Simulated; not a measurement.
# Li4C2O6, r2SCAN: a self-consistent calculation at fixed positions

Program: an electronic-structure code (development build), plane waves with its own PAW datasets. The cell matches entry 9008283 of the Crystallography Open Database, at 1.037 times its volume per atom.

## Input

Lengths are in Å, energies in eV and positions fractional. Keys for the starting density, mixing and convergence are left out.

```yaml
crystal:
  lattice:
    - [4.23046712, 2.51647839, 0.0]
    - [4.23046712, -2.51647839, 0.0]
    - [2.63414178, 0.0, -5.69297503]
  atoms:
    - { symbol: Li, position: [0.6449, 0.7481, 0.1656] }
    - { symbol: Li, position: [0.2519, 0.3551, 0.3344] }
    - { symbol: Li, position: [0.3551, 0.2519, 0.8344] }
    - { symbol: Li, position: [0.7481, 0.6449, 0.6656] }
    - { symbol: C, position: [0.0657, 0.9343, 0.75] }
    - { symbol: C, position: [0.9343, 0.0657, 0.25] }
    - { symbol: O, position: [0.3213, 0.6787, 0.75] }
    - { symbol: O, position: [0.6787, 0.3213, 0.25] }
    - { symbol: O, position: [0.0824, 0.2094, 0.6873] }
    - { symbol: O, position: [0.7906, 0.9176, 0.8127] }
    - { symbol: O, position: [0.9176, 0.7906, 0.3127] }
    - { symbol: O, position: [0.2094, 0.0824, 0.1873] }
kpoints:
  mp_grid: { grid: [4, 4, 3], shift: [0.5, 0.5, 0.5] }
magnetization:
  spin_polarized: false
scf:
  occupations: { method: fermi_dirac }
  lower_state_search: "off"
hamiltonian:
  pseudopotentials: { kind: paw }
  xc: r2scan
basis:
  ecutwfc: 500
```

## Result

- Free energy: -4743.9979 eV per cell, -395.3332 eV per atom (its zero depends on the PAW datasets)
- Energy extrapolated to zero smearing: -4743.9979 eV per cell
- Valence electrons: 56
- k-points at the start of the run: 16
- Spin: not polarised

Electrons near each atom are the smooth valence density's integral over a sphere (radii in Å: Li 1.40, C 1.06, O 0.95). The spheres may overlap, only waves up to 11 Å⁻¹ are summed, and the values aren't ionic charges.

| Atom | Electrons |
|---|---|
| Li 1 | 3.48 |
| Li 2 | 3.48 |
| Li 3 | 3.48 |
| Li 4 | 3.48 |
| C 5 | 5.83 |
| C 6 | 5.83 |
| O 7 | 6.00 |
| O 8 | 6.00 |
| O 9 | 5.99 |
| O 10 | 5.99 |
| O 11 | 5.99 |
| O 12 | 5.99 |

Long-wave Fourier components of the smooth valence density, as its integral over the cell times exp(-iG·r), in electrons:

| h k l | d, Å | Re | Im |
|---|---|---|---|
| 0 1 0 | 4.209 | 9.30 | 0.00 |
| 1 0 0 | 4.209 | 9.30 | 0.00 |
| 1 1 0 | 3.839 | 3.20 | 0.00 |
| 0 1 1 | 3.833 | -2.28 | 0.00 |
| 1 0 1 | 3.833 | 2.28 | 0.00 |
| 0 1 -1 | 3.064 | 8.45 | 0.00 |
| 1 0 -1 | 3.064 | -8.45 | 0.00 |
| 1 1 2 | 2.956 | -23.1 | 0.00 |
| 0 0 2 | 2.846 | -28.4 | 0.00 |
| 0 1 2 | 2.659 | -8.12 | 0.00 |
| 1 0 2 | 2.659 | -8.12 | 0.00 |
| 1 -1 0 | 2.517 | 13.6 | 0.00 |
| 1 2 1 | 2.459 | -14.6 | 0.00 |
| 2 1 1 | 2.459 | 14.6 | 0.00 |

This state isn't known to be the ground state.
